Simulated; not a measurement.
# IS, PBE: a self-consistent calculation at fixed positions

Program: an electronic-structure code (development build), plane waves with its own PAW datasets. The system is an isolated atom, molecule or cluster in a periodic box.

## Input

Lengths are in Å, energies in eV and positions fractional. Keys for the starting density, mixing and convergence are left out.

```yaml
crystal:
  lattice:
    - [9.7437, 0.0, 0.0]
    - [0.0, 8.593664, 0.0]
    - [0.0, 0.0, 8.992815]
  atoms:
    - { symbol: I, position: [0.973083, 0.192158, 0.939584] }
    - { symbol: S, position: [0.149082, 0.968886, 0.902746] }
kpoints:
  mp_grid: { grid: [1, 1, 1], shift: [0.0, 0.0, 0.0] }
magnetization:
  spin_polarized: false
scf:
  occupations: { method: fermi_dirac }
  lower_state_search: "off"
hamiltonian:
  pseudopotentials: { kind: paw }
  xc: pbe
basis:
  ecutwfc: 420
```

## Result

- Free energy: -8413.0397 eV per cell, -4206.5199 eV per atom (its zero depends on the PAW datasets)
- Energy extrapolated to zero smearing: -8412.9273 eV per cell
- Valence electrons: 23
- k-points at the start of the run: 1
- Spin: not polarised

Electrons near each atom are the smooth valence density's integral over a sphere (radii in Å: I 1.40, S 1.32). The spheres may overlap, only waves up to 11 Å⁻¹ are summed, and the values aren't ionic charges.

| Atom | Electrons |
|---|---|
| I 1 | 14.92 |
| S 2 | 4.87 |

Long-wave Fourier components of the smooth valence density, as its integral over the cell times exp(-iG·r), in electrons:

| h k l | d, Å | Re | Im |
|---|---|---|---|
| 1 0 0 | 9.744 | 19.0 | -1.84 |
| 0 0 1 | 8.993 | 19.1 | 8.98 |
| 0 1 0 | 8.594 | 11.0 | -13.6 |
| 1 0 1 | 6.608 | 17.5 | 6.15 |
| 1 0 -1 | 6.608 | 14.7 | -8.18 |
| 1 1 0 | 6.445 | 11.2 | -16.1 |
| 1 -1 0 | 6.445 | 5.11 | 10.0 |
| 0 1 1 | 6.213 | 13.4 | -7.25 |
| 0 1 -1 | 6.213 | 4.27 | -16.7 |
| 1 1 1 | 5.239 | 15.4 | -9.06 |
| 1 1 -1 | 5.239 | 3.08 | -18.0 |
| 1 -1 1 | 5.239 | 1.44 | 11.5 |
| 1 -1 -1 | 5.239 | 6.88 | 7.20 |
| 2 0 0 | 4.872 | 11.5 | 0.30 |

This state isn't known to be the ground state.
